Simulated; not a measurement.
# CePd, HSE06: a self-consistent calculation at fixed positions

Program: an electronic-structure code (development build), plane waves with its own PAW datasets. The cell is a known structure type with other elements put in, at an estimated volume. It was generated, and needn't be a real material.

## Input

Lengths are in Å, energies in eV and positions fractional. Keys for the starting density, mixing and convergence are left out.

```yaml
crystal:
  lattice:
    - [3.51301705, 0.0, 0.0]
    - [0.0, 3.51301705, 0.0]
    - [0.0, 0.0, 3.51301705]
  atoms:
    - { symbol: Ce, position: [0.5, 0.5, 0.5], spin: 1.0 }
    - { symbol: Pd, position: [0.0, 0.0, 0.0], spin: 1.0 }
kpoints:
  mp_grid: { grid: [5, 5, 5], shift: [0, 0, 0] }
magnetization:
  spin_polarized: true
scf:
  occupations: { method: cold, width: 0.0855 }
hamiltonian:
  pseudopotentials: { kind: paw }
  xc: hse06
basis:
  ecutwfc: 420
```

## Result

- Free energy: -13555.7494 eV per cell, -6777.8747 eV per atom (its zero depends on the PAW datasets)
- Energy extrapolated to zero smearing: -13555.7492 eV per cell
- Valence electrons: 30
- k-points at the start of the run: 10
- Spin: collinear
- Total spin moment of the cell: about 1.6 μB

Electrons near each atom are the smooth valence density's integral over a sphere (radii in Å: Ce 1.40, Pd 1.40). The spheres may overlap, only waves up to 11 Å⁻¹ are summed, and the values aren't ionic charges. The spin moments are the program's own, from other spheres that don't overlap.

| Atom | Electrons | Spin moment, μB |
|---|---|---|
| Ce 1 | 9.43 | 1.15 |
| Pd 2 | 17.46 | 0.09 |

Long-wave Fourier components of the smooth valence density, as the integral over the cell of the density times exp(-iG·r), in electrons:

| h k l | d, Å | Re | Im |
|---|---|---|---|
| 0 0 1 | 3.513 | 7.33 | 0.00 |
| 0 1 0 | 3.513 | 7.33 | 0.00 |
| 1 0 0 | 3.513 | 7.33 | 0.00 |
| 0 1 1 | 2.484 | 12.9 | 0.00 |
| 0 1 -1 | 2.484 | 12.9 | 0.00 |
| 1 0 1 | 2.484 | 12.9 | 0.00 |
| 1 0 -1 | 2.484 | 12.9 | 0.00 |
| 1 1 0 | 2.484 | 12.9 | 0.00 |
| 1 -1 0 | 2.484 | 12.9 | 0.00 |
| 1 1 1 | 2.028 | 5.77 | 0.00 |
| 1 1 -1 | 2.028 | 5.81 | 0.00 |
| 1 -1 1 | 2.028 | 5.81 | 0.00 |
| 1 -1 -1 | 2.028 | 5.81 | 0.00 |
| 0 0 2 | 1.756 | 6.58 | 0.00 |

A later search on this cell and these settings reached a lower state, so the state above isn't the ground state. A hybrid can settle in a wrong state on a partly filled d or f shell, so these values are doubtful.
